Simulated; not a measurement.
# WSrO6Co, PBE: a self-consistent calculation at fixed positions

Program: an electronic-structure code (development build), plane waves with its own PAW datasets. The cell is a crystal's, with a point defect. It was generated, and needn't be a real material.

## Input

Lengths are in Å, energies in eV and positions fractional. Keys for the starting density, mixing and convergence are left out.

```yaml
crystal:
  lattice:
    - [0.009023, 3.805725, 4.0218]
    - [3.936362, -0.028473, 4.059296]
    - [3.900504, 3.807363, 0.007384]
  atoms:
    - { symbol: W, position: [0.992335, 0.999291, 0.997257] }
    - { symbol: Sr, position: [0.252367, 0.245863, 0.260122] }
    - { symbol: O, position: [0.765048, 0.237659, 0.244186] }
    - { symbol: O, position: [0.246443, 0.775007, 0.244563] }
    - { symbol: O, position: [0.248978, 0.759285, 0.749241] }
    - { symbol: O, position: [0.725348, 0.288977, 0.728707] }
    - { symbol: O, position: [0.236662, 0.231853, 0.764079] }
    - { symbol: O, position: [0.75596, 0.758911, 0.247462] }
    - { symbol: Co, position: [0.514704, 0.503299, 0.477031] }
kpoints:
  mp_grid: { grid: [4, 4, 4], shift: [0.5, 0.0, 0.0] }
magnetization:
  spin_polarized: false
scf:
  occupations: { method: fermi_dirac }
  lower_state_search: "off"
hamiltonian:
  pseudopotentials: { kind: paw }
  xc: pbe
basis:
  ecutwfc: 420
```

## Result

- Free energy: -22460.6867 eV per cell, -2495.6319 eV per atom (its zero depends on the PAW datasets)
- Energy extrapolated to zero smearing: -22460.5589 eV per cell
- Valence electrons: 77
- k-points at the start of the run: 32
- Spin: not polarised

Electrons near each atom are the smooth valence density's integral over a sphere (radii in Å: W 1.40, Sr 1.40, O 0.95, Co 1.39). The spheres may overlap, only waves up to 11 Å⁻¹ are summed, and the values aren't ionic charges.

| Atom | Electrons |
|---|---|
| W 1 | 13.29 |
| Sr 2 | 8.01 |
| O 3 | 5.69 |
| O 4 | 5.68 |
| O 5 | 5.66 |
| O 6 | 5.67 |
| O 7 | 5.63 |
| O 8 | 5.66 |
| Co 9 | 17.27 |

Long-wave Fourier components of the smooth valence density, as its integral over the cell times exp(-iG·r), in electrons:

| h k l | d, Å | Re | Im |
|---|---|---|---|
| 0 1 0 | 4.566 | -3.10 | -6.17 |
| 1 1 1 | 4.522 | -3.56 | 6.85 |
| 0 0 1 | 4.511 | -4.57 | -8.52 |
| 1 0 0 | 4.510 | -4.05 | -4.90 |
| 1 1 0 | 4.037 | 27.1 | -3.21 |
| 0 1 1 | 3.914 | 26.7 | 0.55 |
| 1 0 1 | 3.821 | 26.8 | -0.35 |
| 1 2 1 | 2.826 | 14.3 | -1.78 |
| 1 0 -1 | 2.794 | 13.9 | -2.33 |
| 0 1 -1 | 2.785 | 14.4 | 0.09 |
| 2 1 1 | 2.764 | 14.1 | -1.59 |
| 1 -1 0 | 2.743 | 14.3 | -2.76 |
| 1 1 2 | 2.724 | 13.7 | 1.44 |
| 1 2 0 | 2.429 | -6.86 | 5.12 |

This state isn't known to be the ground state.
